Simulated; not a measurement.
# Zn2Co2, PBE: a self-consistent calculation at fixed positions

Program: an electronic-structure code (development build), plane waves with its own PAW datasets. The cell is a known structure type with other elements put in, at an estimated volume, with no exact symmetry. It was generated, and needn't be a real material.

## Input

Lengths are in Å, energies in eV and positions fractional. Keys for the starting density, mixing and convergence are left out.

```yaml
crystal:
  lattice:
    - [2.872656, -0.055739, -0.061805]
    - [-0.111478, 5.776798, 0.08497]
    - [-0.061805, 0.042485, 2.788737]
  atoms:
    - { symbol: Zn, position: [0.948036, 0.0368775, 0.923661] }
    - { symbol: Co, position: [0.520374, 0.22434, 0.491067], spin: 2.98, spin_axis: [-0.45761, -0.83032, -0.31806] }
    - { symbol: Zn, position: [0.948036, 0.5368775, 0.923661] }
    - { symbol: Co, position: [0.520374, 0.72434, 0.491067], spin: 2.98, spin_axis: [-0.42085, 0.8937, -0.15555] }
kpoints:
  mp_grid: { grid: [6, 3, 6], shift: [0.0, 0.5, 0.0] }
magnetization:
  noncollinear: true
  spin_orbit: false
scf:
  occupations: { method: fermi_dirac }
hamiltonian:
  pseudopotentials: { kind: paw }
  xc: pbe
basis:
  ecutwfc: 420
```

## Result

The moments were held by a constraint that the input above leaves out: spin_locking {"lock_directions": true}.

- Free energy: -16887.9642 eV per cell, -4221.9911 eV per atom (its zero depends on the PAW datasets)
- Energy extrapolated to zero smearing: -16887.8731 eV per cell
- Valence electrons: 58
- k-points at the start of the run: 56
- Spin: spinor wavefunctions
- Total spin moment of the cell: about (-0.5, 0.0, -0.3) μB

Electrons near each atom are the smooth valence density's integral over a sphere (radii in Å: Zn 1.40, Co 1.39). The spheres may overlap, only waves up to 11 Å⁻¹ are summed, and the values aren't ionic charges. The spin moments are the program's own, under a smooth weight round each atom that overlaps its neighbours', so an atom can show some of a neighbour's spin and they needn't add up to the total.

| Atom | Electrons | Spin moment (x, y, z), μB |
|---|---|---|
| Zn 1 | 12.07 | -0.01, -0.02, -0.01 |
| Co 2 | 17.04 | -0.26, -0.44, -0.18 |
| Zn 3 | 12.07 | -0.01, 0.02, 0.00 |
| Co 4 | 17.04 | -0.24, 0.48, -0.09 |

Long-wave Fourier components of the smooth valence density, as its integral over the cell times exp(-iG·r), in electrons:

| h k l | d, Å | Re | Im |
|---|---|---|---|
| 0 2 0 | 2.886 | -8.70 | -15.3 |
| 1 0 0 | 2.869 | -8.89 | 8.49 |
| 0 0 1 | 2.786 | -9.90 | 6.17 |
| 1 -2 0 | 2.074 | 26.9 | 0.67 |
| 1 0 -1 | 2.043 | 31.9 | -5.54 |
| 0 2 1 | 2.034 | 30.9 | 7.39 |
| 1 2 0 | 1.997 | 31.3 | 1.97 |
| 0 2 -1 | 1.976 | 25.6 | -5.15 |
| 1 0 1 | 1.957 | 27.3 | 7.61 |
| 1 -2 -1 | 1.706 | -3.97 | 11.4 |
| 1 2 -1 | 1.631 | -6.99 | -8.25 |
| 1 -2 1 | 1.624 | -11.3 | 16.0 |
| 1 2 1 | 1.616 | -5.26 | -0.34 |
| 0 4 0 | 1.443 | 16.3 | 0.79 |
